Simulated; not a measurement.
# Li6PbSi, PBE: a self-consistent calculation at fixed positions

Program: an electronic-structure code (development build), plane waves with its own PAW datasets. The cell is a known structure type with other elements put in, then strained and with its atoms displaced. It was generated, and needn't be a real material.

## Input

Lengths are in Å, energies in eV and positions fractional. Keys for the starting density, mixing and convergence are left out.

```yaml
crystal:
  lattice:
    - [-3.021699, 2.823418, 3.471199]
    - [2.817483, -2.962518, 3.41679]
    - [2.861292, 2.802111, -3.587428]
  atoms:
    - { symbol: Li, position: [0.761472, 0.231972, 0.511603] }
    - { symbol: Li, position: [0.242771, 0.744244, 0.501366] }
    - { symbol: Pb, position: [0.535673, 0.516965, 0.042895] }
    - { symbol: Si, position: [0.991106, 0.971772, 0.001626] }
    - { symbol: Li, position: [0.375904, 0.338839, 0.379151] }
    - { symbol: Li, position: [0.639017, 0.038759, 0.015691] }
    - { symbol: Li, position: [0.966956, 0.979543, 0.650523] }
    - { symbol: Li, position: [0.023317, 0.631971, 0.975002] }
kpoints:
  mp_grid: { grid: [4, 4, 5], shift: [0.0, 0.5, 0.5] }
magnetization:
  spin_polarized: false
scf:
  occupations: { method: fermi_dirac }
  lower_state_search: "off"
hamiltonian:
  pseudopotentials: { kind: paw }
  xc: pbe
basis:
  ecutwfc: 420
```

## Result

- Free energy: -13763.3908 eV per cell, -1720.4238 eV per atom (its zero depends on the PAW datasets)
- Energy extrapolated to zero smearing: -13763.3537 eV per cell
- Valence electrons: 36
- k-points at the start of the run: 40
- Spin: not polarised

Electrons near each atom are the smooth valence density's integral over a sphere (radii in Å: Li 1.40, Pb 1.40, Si 1.40). The spheres may overlap, only waves up to 11 Å⁻¹ are summed, and the values aren't ionic charges.

| Atom | Electrons |
|---|---|
| Li 1 | 2.77 |
| Li 2 | 2.67 |
| Pb 3 | 12.21 |
| Si 4 | 3.68 |
| Li 5 | 3.36 |
| Li 6 | 3.26 |
| Li 7 | 3.53 |
| Li 8 | 3.47 |

Long-wave Fourier components of the smooth valence density, as its integral over the cell times exp(-iG·r), in electrons:

| h k l | d, Å | Re | Im |
|---|---|---|---|
| 1 0 -1 | 4.509 | -6.13 | -1.48 |
| 0 1 -1 | 4.444 | -5.99 | -1.14 |
| 1 0 0 | 4.259 | -5.85 | 2.61 |
| 0 1 0 | 4.245 | -5.82 | 0.98 |
| 1 -1 0 | 4.110 | 8.53 | -1.49 |
| 0 0 1 | 3.876 | 8.37 | -1.98 |
| 1 1 -1 | 3.437 | 2.92 | -0.69 |
| 1 -1 -1 | 2.832 | 6.33 | 0.76 |
| 1 -1 1 | 2.807 | 5.52 | -2.86 |
| 1 1 -2 | 2.669 | 9.51 | 6.80 |
| 2 0 -1 | 2.653 | 10.2 | -6.36 |
| 0 2 -1 | 2.620 | 10.1 | -4.23 |
| 1 1 0 | 2.484 | 8.76 | 3.30 |
| 2 -1 -1 | 2.453 | -5.13 | -3.77 |

This state isn't known to be the ground state.
